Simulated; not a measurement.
# Al3Re3Rh3, PBE: a self-consistent calculation at fixed positions

Program: an electronic-structure code (development build), plane waves with its own PAW datasets. The cell is a known structure type with other elements put in, at an estimated volume. It was generated, and needn't be a real material.

## Input

Lengths are in Å, energies in eV and positions fractional. Keys for the starting density, mixing and convergence are left out.

```yaml
crystal:
  lattice:
    - [3.215496, 5.569402, 0.0]
    - [-3.215496, 5.569402, 0.0]
    - [0.0, 0.0, 3.690764]
  atoms:
    - { symbol: Al, position: [0.2374, 0.7626, 0.0] }
    - { symbol: Al, position: [0.7626, 0.0, 0.0] }
    - { symbol: Al, position: [0.0, 0.2374, 0.0] }
    - { symbol: Re, position: [0.5806, 0.4194, 0.5] }
    - { symbol: Re, position: [0.4194, 0.0, 0.5] }
    - { symbol: Re, position: [0.0, 0.5806, 0.5] }
    - { symbol: Rh, position: [0.0, 0.0, 0.5] }
    - { symbol: Rh, position: [0.3333, 0.3334, 0.0] }
    - { symbol: Rh, position: [0.6667, 0.6666, 0.0] }
kpoints:
  mp_grid: { grid: [3, 3, 5], shift: [0.0, 0.0, 0.0] }
magnetization:
  spin_polarized: false
scf:
  occupations: { method: fermi_dirac }
  lower_state_search: "off"
hamiltonian:
  pseudopotentials: { kind: paw }
  xc: pbe
basis:
  ecutwfc: 420
```

## Result

- Free energy: -53424.2839 eV per cell, -5936.0315 eV per atom (its zero depends on the PAW datasets)
- Energy extrapolated to zero smearing: -53424.1342 eV per cell
- Valence electrons: 105
- k-points at the start of the run: 12
- Spin: not polarised

Electrons near each atom are the smooth valence density's integral over a sphere (radii in Å: Al 1.40, Re 1.40, Rh 1.40). The spheres may overlap, only waves up to 11 Å⁻¹ are summed, and the values aren't ionic charges.

| Atom | Electrons |
|---|---|
| Al 1 | 2.74 |
| Al 2 | 2.74 |
| Al 3 | 2.74 |
| Re 4 | 13.49 |
| Re 5 | 13.49 |
| Re 6 | 13.49 |
| Rh 7 | 16.95 |
| Rh 8 | 16.69 |
| Rh 9 | 16.69 |

Long-wave Fourier components of the smooth valence density, as its integral over the cell times exp(-iG·r), in electrons:

| h k l | d, Å | Re | Im |
|---|---|---|---|
| 0 1 0 | 5.569 | -7.10 | 0.00 |
| 1 0 0 | 5.569 | -7.08 | 0.00 |
| 1 1 0 | 5.569 | -7.08 | 0.00 |
| 0 0 1 | 3.691 | -14.2 | 0.00 |
| 1 2 0 | 3.216 | 22.7 | -14.7 |
| 1 -1 0 | 3.216 | 22.7 | -14.7 |
| 2 1 0 | 3.216 | 22.7 | 14.7 |
| 0 1 1 | 3.076 | -14.9 | 0.00 |
| 0 1 -1 | 3.076 | -14.9 | 0.00 |
| 1 0 1 | 3.076 | -14.9 | 0.00 |
| 1 0 -1 | 3.076 | -14.9 | 0.00 |
| 1 1 1 | 3.076 | -14.9 | 0.00 |
| 1 1 -1 | 3.076 | -14.9 | 0.00 |
| 0 2 0 | 2.785 | 15.2 | 0.00 |

This state isn't known to be the ground state.
